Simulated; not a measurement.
# Au4I4, PBE: a self-consistent calculation at fixed positions

Program: an electronic-structure code (development build), plane waves with its own PAW datasets. The cell is strained, with displaced atoms. It was generated, and needn't be a real material.

## Input

Lengths are in Å, energies in eV and positions fractional. Keys for the starting density, mixing and convergence are left out.

```yaml
crystal:
  lattice:
    - [4.368329, -0.080056, -0.02349]
    - [-0.080056, 4.385327, 0.037043]
    - [-0.074143, 0.11692, 13.926723]
  atoms:
    - { symbol: Au, position: [0.011685, 0.994856, 0.998476] }
    - { symbol: Au, position: [0.49426, 0.999468, 0.501549] }
    - { symbol: Au, position: [0.502175, 0.49513, 0.000769] }
    - { symbol: Au, position: [0.995633, 0.504672, 0.499944] }
    - { symbol: I, position: [0.257104, 0.250839, 0.159726] }
    - { symbol: I, position: [0.236697, 0.24424, 0.653995] }
    - { symbol: I, position: [0.741663, 0.752768, 0.348633] }
    - { symbol: I, position: [0.753713, 0.737797, 0.847635] }
kpoints:
  mp_grid: { grid: [4, 4, 2], shift: [0.0, 0.0, 0.0] }
magnetization:
  spin_polarized: false
scf:
  occupations: { method: fermi_dirac }
  lower_state_search: "off"
hamiltonian:
  pseudopotentials: { kind: paw }
  xc: pbe
basis:
  ecutwfc: 420
```

## Result

- Free energy: -82649.3530 eV per cell, -10331.1691 eV per atom (its zero depends on the PAW datasets)
- Energy extrapolated to zero smearing: -82649.3528 eV per cell
- Valence electrons: 144
- k-points at the start of the run: 20
- Spin: not polarised

Electrons near each atom are the smooth valence density's integral over a sphere (radii in Å: Au 1.40, I 1.40). The spheres may overlap, only waves up to 11 Å⁻¹ are summed, and the values aren't ionic charges.

| Atom | Electrons |
|---|---|
| Au 1 | 17.76 |
| Au 2 | 17.77 |
| Au 3 | 17.79 |
| Au 4 | 17.80 |
| I 5 | 15.08 |
| I 6 | 15.09 |
| I 7 | 15.10 |
| I 8 | 15.12 |

Long-wave Fourier components of the smooth valence density, as its integral over the cell times exp(-iG·r), in electrons:

| h k l | d, Å | Re | Im |
|---|---|---|---|
| 0 0 1 | 13.925 | -0.58 | -0.01 |
| 0 0 2 | 6.962 | 47.0 | 0.53 |
| 0 0 3 | 4.642 | -0.36 | 1.83 |
| 0 1 0 | 4.383 | -0.36 | 0.47 |
| 1 0 0 | 4.366 | 0.09 | -0.98 |
| 0 1 1 | 4.200 | -1.28 | -0.34 |
| 1 0 -1 | 4.178 | -0.07 | -2.63 |
| 0 1 -1 | 4.161 | -0.70 | 0.01 |
| 1 0 1 | 4.154 | -0.70 | 1.73 |
| 0 1 2 | 3.737 | -44.0 | 0.99 |
| 1 0 -2 | 3.716 | 43.9 | 0.53 |
| 1 0 2 | 3.682 | -43.7 | 0.33 |
| 0 1 -2 | 3.682 | 43.8 | 2.73 |
| 0 0 4 | 3.481 | 18.9 | 1.87 |

This state isn't known to be the ground state.
